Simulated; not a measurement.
# Hg8P8Ir4, r2SCAN: a self-consistent calculation at fixed positions

Program: an electronic-structure code (development build), plane waves with its own PAW datasets. The cell is a crystal's, with a point defect. It was generated, and needn't be a real material.

## Input

Lengths are in Å, energies in eV and positions fractional. Keys for the starting density, mixing and convergence are left out.

```yaml
crystal:
  lattice:
    - [6.225705, 3.563293, -0.002537]
    - [-4.148919, 7.1239, -0.036624]
    - [2.088805, 3.534891, 6.936276]
  atoms:
    - { symbol: Hg, position: [0.351082, 0.837818, 0.625047] }
    - { symbol: Hg, position: [0.345752, 0.347032, 0.627793] }
    - { symbol: Hg, position: [0.854524, 0.081874, 0.633038] }
    - { symbol: Hg, position: [0.839437, 0.590341, 0.626147] }
    - { symbol: Hg, position: [0.153973, 0.40326, 0.368832] }
    - { symbol: Hg, position: [0.15586, 0.912694, 0.373017] }
    - { symbol: Hg, position: [0.650929, 0.65082, 0.376227] }
    - { symbol: Hg, position: [0.640612, 0.153144, 0.371976] }
    - { symbol: P, position: [0.052467, 0.184789, 0.252741] }
    - { symbol: P, position: [0.04575, 0.686513, 0.259756] }
    - { symbol: P, position: [0.531099, 0.931242, 0.264813] }
    - { symbol: P, position: [0.537335, 0.436853, 0.250865] }
    - { symbol: P, position: [0.463134, 0.572581, 0.738267] }
    - { symbol: P, position: [0.470322, 0.064368, 0.732288] }
    - { symbol: P, position: [0.966483, 0.317948, 0.747243] }
    - { symbol: P, position: [0.961359, 0.831488, 0.736019] }
    - { symbol: Ir, position: [0.999292, 0.016378, 0.99919] }
    - { symbol: Ir, position: [0.003701, 0.510485, 0.000882] }
    - { symbol: Ir, position: [0.490456, 0.759634, 0.00017] }
    - { symbol: Ir, position: [0.501924, 0.244494, 0.993035] }
kpoints:
  mp_grid: { grid: [3, 3, 3], shift: [0.0, 0.0, 0.5] }
magnetization:
  spin_polarized: false
scf:
  occupations: { method: fermi_dirac }
  lower_state_search: "off"
hamiltonian:
  pseudopotentials: { kind: paw }
  xc: r2scan
basis:
  ecutwfc: 500
```

## Result

- Free energy: -164468.3386 eV per cell, -8223.4169 eV per atom (its zero depends on the PAW datasets)
- Energy extrapolated to zero smearing: -164468.0869 eV per cell
- Valence electrons: 268
- k-points at the start of the run: 14
- Spin: not polarised

Electrons near each atom are the smooth valence density's integral over a sphere (radii in Å: Hg 1.40, P 1.39, Ir 1.40). The spheres may overlap, only waves up to 11 Å⁻¹ are summed, and the values aren't ionic charges.

| Atom | Electrons |
|---|---|
| Hg 1 | 18.87 |
| Hg 2 | 18.81 |
| Hg 3 | 18.88 |
| Hg 4 | 18.80 |
| Hg 5 | 18.83 |
| Hg 6 | 18.89 |
| Hg 7 | 18.82 |
| Hg 8 | 18.80 |
| P 9 | 4.50 |
| P 10 | 4.51 |
| P 11 | 4.61 |
| P 12 | 4.50 |
| P 13 | 4.63 |
| P 14 | 4.54 |
| P 15 | 4.50 |
| P 16 | 4.64 |
| Ir 17 | 15.47 |
| Ir 18 | 15.46 |
| Ir 19 | 15.48 |
| Ir 20 | 15.47 |

Long-wave Fourier components of the smooth valence density, as its integral over the cell times exp(-iG·r), in electrons:

| h k l | d, Å | Re | Im |
|---|---|---|---|
| 0 1 0 | 7.922 | 1.82 | -0.06 |
| 0 0 1 | 6.947 | -41.1 | 0.78 |
| 1 0 0 | 6.376 | -2.12 | -2.63 |
| 1 0 1 | 6.372 | -0.25 | 0.32 |
| 0 1 1 | 6.131 | 0.19 | -1.74 |
| 1 -1 0 | 5.325 | 1.23 | 1.29 |
| 1 1 1 | 5.286 | -0.37 | 3.58 |
| 1 -1 1 | 4.696 | -6.43 | 3.56 |
| 1 1 0 | 4.672 | -0.81 | -1.72 |
| 0 1 -1 | 4.627 | 1.95 | -2.36 |
| 0 2 0 | 3.961 | 4.24 | -3.04 |
| 0 2 1 | 3.942 | -3.79 | -3.47 |
| 1 0 -1 | 3.892 | 4.00 | -0.61 |
| 1 0 2 | 3.889 | -0.24 | -2.22 |

This state isn't known to be the ground state.
